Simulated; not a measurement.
# LuS2Na, PBE: a self-consistent calculation at fixed positions

Program: an electronic-structure code (development build), plane waves with its own PAW datasets. The cell is a known structure type with other elements put in, then strained and with its atoms displaced. It was generated, and needn't be a real material.

## Input

Lengths are in Å, energies in eV and positions fractional. Keys for the starting density, mixing and convergence are left out.

```yaml
crystal:
  lattice:
    - [1.956658, 3.41813, 0.003124]
    - [-1.963389, 3.422016, -0.041727]
    - [0.077241, -2.317314, 6.568495]
  atoms:
    - { symbol: Lu, position: [0.006653, 0.0067, 0.998185] }
    - { symbol: S, position: [0.2787, 0.242323, 0.770608] }
    - { symbol: S, position: [0.766076, 0.737419, 0.236037] }
    - { symbol: Na, position: [0.506307, 0.507901, 0.50546] }
kpoints:
  mp_grid: { grid: [5, 5, 3], shift: [0.5, 0.5, 0.0] }
magnetization:
  spin_polarized: false
scf:
  occupations: { method: fermi_dirac }
  lower_state_search: "off"
hamiltonian:
  pseudopotentials: { kind: paw }
  xc: pbe
basis:
  ecutwfc: 420
```

## Result

- Free energy: -18030.2215 eV per cell, -4507.5554 eV per atom (its zero depends on the PAW datasets)
- Energy extrapolated to zero smearing: -18030.2215 eV per cell
- Valence electrons: 46
- k-points at the start of the run: 38
- Spin: not polarised

Electrons near each atom are the smooth valence density's integral over a sphere (radii in Å: Lu 1.40, S 1.32, Na 1.40). The spheres may overlap, only waves up to 11 Å⁻¹ are summed, and the values aren't ionic charges.

| Atom | Electrons |
|---|---|
| Lu 1 | 22.80 |
| S 2 | 5.42 |
| S 3 | 5.39 |
| Na 4 | 8.28 |

Long-wave Fourier components of the smooth valence density, as its integral over the cell times exp(-iG·r), in electrons:

| h k l | d, Å | Re | Im |
|---|---|---|---|
| 0 0 1 | 6.554 | 15.5 | 0.50 |
| 1 1 -1 | 3.376 | 10.9 | -1.33 |
| 1 0 0 | 3.356 | 11.0 | -0.45 |
| 0 1 0 | 3.339 | 11.1 | -0.43 |
| 0 0 2 | 3.277 | 18.8 | 0.19 |
| 0 1 -1 | 3.242 | 18.6 | -1.59 |
| 1 1 0 | 3.219 | 18.6 | -1.64 |
| 1 0 -1 | 3.197 | 18.6 | -0.25 |
| 1 1 -2 | 2.822 | 27.7 | -2.06 |
| 1 0 1 | 2.814 | 27.6 | -1.74 |
| 0 1 1 | 2.765 | 27.3 | -0.83 |
| 0 1 -2 | 2.606 | 8.58 | -1.23 |
| 1 1 1 | 2.566 | 8.66 | -0.30 |
| 1 0 -2 | 2.553 | 8.55 | -1.10 |

This state isn't known to be the ground state.
